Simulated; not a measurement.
# RbP3Zn4, r2SCAN: a self-consistent calculation at fixed positions

Program: an electronic-structure code (development build), plane waves with its own PAW datasets. The cell is a known structure type with other elements put in, then strained and with its atoms displaced. It was generated, and needn't be a real material.

## Input

Lengths are in Å, energies in eV and positions fractional. Keys for the starting density, mixing and convergence are left out.

```yaml
crystal:
  lattice:
    - [4.055241, -0.060256, 0.016955]
    - [-0.060256, 4.043055, -0.033723]
    - [0.042882, -0.085293, 10.606804]
  atoms:
    - { symbol: Rb, position: [0.997855, 0.011064, 0.501842] }
    - { symbol: P, position: [0.495303, 0.493883, 0.280565] }
    - { symbol: P, position: [0.492775, 0.520538, 0.722932] }
    - { symbol: P, position: [0.995298, 0.006251, 0.003375] }
    - { symbol: Zn, position: [0.002815, 0.480943, 0.154636] }
    - { symbol: Zn, position: [0.504948, 0.993342, 0.152987] }
    - { symbol: Zn, position: [0.980807, 0.483212, 0.842165] }
    - { symbol: Zn, position: [0.500106, 0.997397, 0.846825] }
kpoints:
  mp_grid: { grid: [5, 5, 2], shift: [0.0, 0.0, 0.5] }
magnetization:
  spin_polarized: false
scf:
  occupations: { method: fermi_dirac }
  lower_state_search: "off"
hamiltonian:
  pseudopotentials: { kind: paw }
  xc: r2scan
basis:
  ecutwfc: 500
```

## Result

- Free energy: -18861.2136 eV per cell, -2357.6517 eV per atom (its zero depends on the PAW datasets)
- Energy extrapolated to zero smearing: -18861.2118 eV per cell
- Valence electrons: 72
- k-points at the start of the run: 25
- Spin: not polarised

Electrons near each atom are the smooth valence density's integral over a sphere (radii in Å: Rb 1.40, P 1.39, Zn 1.40). The spheres may overlap, only waves up to 11 Å⁻¹ are summed, and the values aren't ionic charges.

| Atom | Electrons |
|---|---|
| Rb 1 | 7.45 |
| P 2 | 4.55 |
| P 3 | 4.58 |
| P 4 | 4.66 |
| Zn 5 | 11.30 |
| Zn 6 | 11.28 |
| Zn 7 | 11.29 |
| Zn 8 | 11.30 |

Long-wave Fourier components of the smooth valence density, as its integral over the cell times exp(-iG·r), in electrons:

| h k l | d, Å | Re | Im |
|---|---|---|---|
| 0 0 1 | 10.605 | 20.8 | 0.14 |
| 0 0 2 | 5.303 | -11.9 | -0.32 |
| 1 0 0 | 4.054 | 2.45 | 1.24 |
| 0 1 0 | 4.041 | 2.63 | -1.85 |
| 0 1 -1 | 3.797 | -0.87 | -0.56 |
| 1 0 1 | 3.797 | -2.76 | 0.78 |
| 1 0 -1 | 3.777 | -1.13 | 0.71 |
| 0 1 1 | 3.756 | -1.59 | -0.74 |
| 0 0 3 | 3.535 | -35.5 | -0.64 |
| 0 1 -2 | 3.240 | 11.1 | 0.15 |
| 1 0 2 | 3.233 | 9.15 | -0.66 |
| 1 0 -2 | 3.208 | 10.7 | 0.27 |
| 0 1 2 | 3.189 | 11.1 | -0.16 |
| 1 -1 0 | 2.905 | -23.9 | 2.52 |

This state isn't known to be the ground state.
